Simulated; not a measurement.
# ZrK2B2O6C, PBE: a self-consistent calculation at fixed positions

Program: an electronic-structure code (development build), plane waves with its own PAW datasets. The cell is a crystal's, with a point defect. It was generated, and needn't be a real material.

## Input

Lengths are in Å, energies in eV and positions fractional. Keys for the starting density, mixing and convergence are left out.

```yaml
crystal:
  lattice:
    - [2.776765, 4.638187, -0.145712]
    - [-2.651424, 4.565822, -0.023764]
    - [-0.17657, -3.176154, 5.890922]
  atoms:
    - { symbol: Zr, position: [0.01402, 0.006196, 0.001886] }
    - { symbol: K, position: [0.210152, 0.21329, 0.642667] }
    - { symbol: K, position: [0.799149, 0.80209, 0.371817] }
    - { symbol: B, position: [0.391266, 0.398637, 0.189775] }
    - { symbol: B, position: [0.577072, 0.608116, 0.797339] }
    - { symbol: O, position: [0.25581, 0.258951, 0.219655] }
    - { symbol: O, position: [0.687065, 0.247713, 0.189123] }
    - { symbol: O, position: [0.26105, 0.681192, 0.194341] }
    - { symbol: O, position: [0.29315, 0.740252, 0.78667] }
    - { symbol: O, position: [0.751791, 0.739741, 0.775144] }
    - { symbol: O, position: [0.770356, 0.284874, 0.778461] }
    - { symbol: C, position: [0.477903, 0.53243, 0.534893] }
kpoints:
  mp_grid: { grid: [4, 4, 3], shift: [0.0, 0.0, 0.0] }
magnetization:
  spin_polarized: false
scf:
  occupations: { method: fermi_dirac }
  lower_state_search: "off"
hamiltonian:
  pseudopotentials: { kind: paw }
  xc: pbe
basis:
  ecutwfc: 420
```

## Result

- Free energy: -11229.9125 eV per cell, -935.8260 eV per atom (its zero depends on the PAW datasets)
- Energy extrapolated to zero smearing: -11229.8714 eV per cell
- Valence electrons: 76
- k-points at the start of the run: 26
- Spin: not polarised

Electrons near each atom are the smooth valence density's integral over a sphere (radii in Å: Zr 1.40, K 1.40, B 1.15, O 0.95, C 1.06). The spheres may overlap, only waves up to 11 Å⁻¹ are summed, and the values aren't ionic charges.

| Atom | Electrons |
|---|---|
| Zr 1 | 10.35 |
| K 2 | 7.88 |
| K 3 | 7.87 |
| B 4 | 5.68 |
| B 5 | 5.35 |
| O 6 | 5.92 |
| O 7 | 5.84 |
| O 8 | 5.96 |
| O 9 | 5.93 |
| O 10 | 5.76 |
| O 11 | 5.79 |
| C 12 | 3.55 |

Long-wave Fourier components of the smooth valence density, as its integral over the cell times exp(-iG·r), in electrons:

| h k l | d, Å | Re | Im |
|---|---|---|---|
| 0 0 1 | 5.827 | 6.17 | 1.66 |
| 1 0 0 | 4.496 | 2.30 | -1.75 |
| 0 1 0 | 4.489 | 1.53 | -0.19 |
| 1 1 -1 | 4.487 | 0.67 | -1.37 |
| 1 0 -1 | 4.260 | 9.87 | -1.89 |
| 0 1 -1 | 4.051 | 9.89 | -0.93 |
| 1 1 0 | 4.011 | 10.3 | 1.04 |
| 1 1 -2 | 3.227 | 3.56 | 1.86 |
| 0 1 1 | 3.207 | 1.45 | -1.62 |
| 1 0 1 | 3.120 | 1.50 | -0.35 |
| 0 0 2 | 2.913 | -18.7 | -3.76 |
| 1 0 -2 | 2.891 | 19.9 | -1.96 |
| 0 1 -2 | 2.761 | 20.8 | -0.96 |
| 1 1 1 | 2.736 | 23.0 | 0.34 |

This state isn't known to be the ground state.
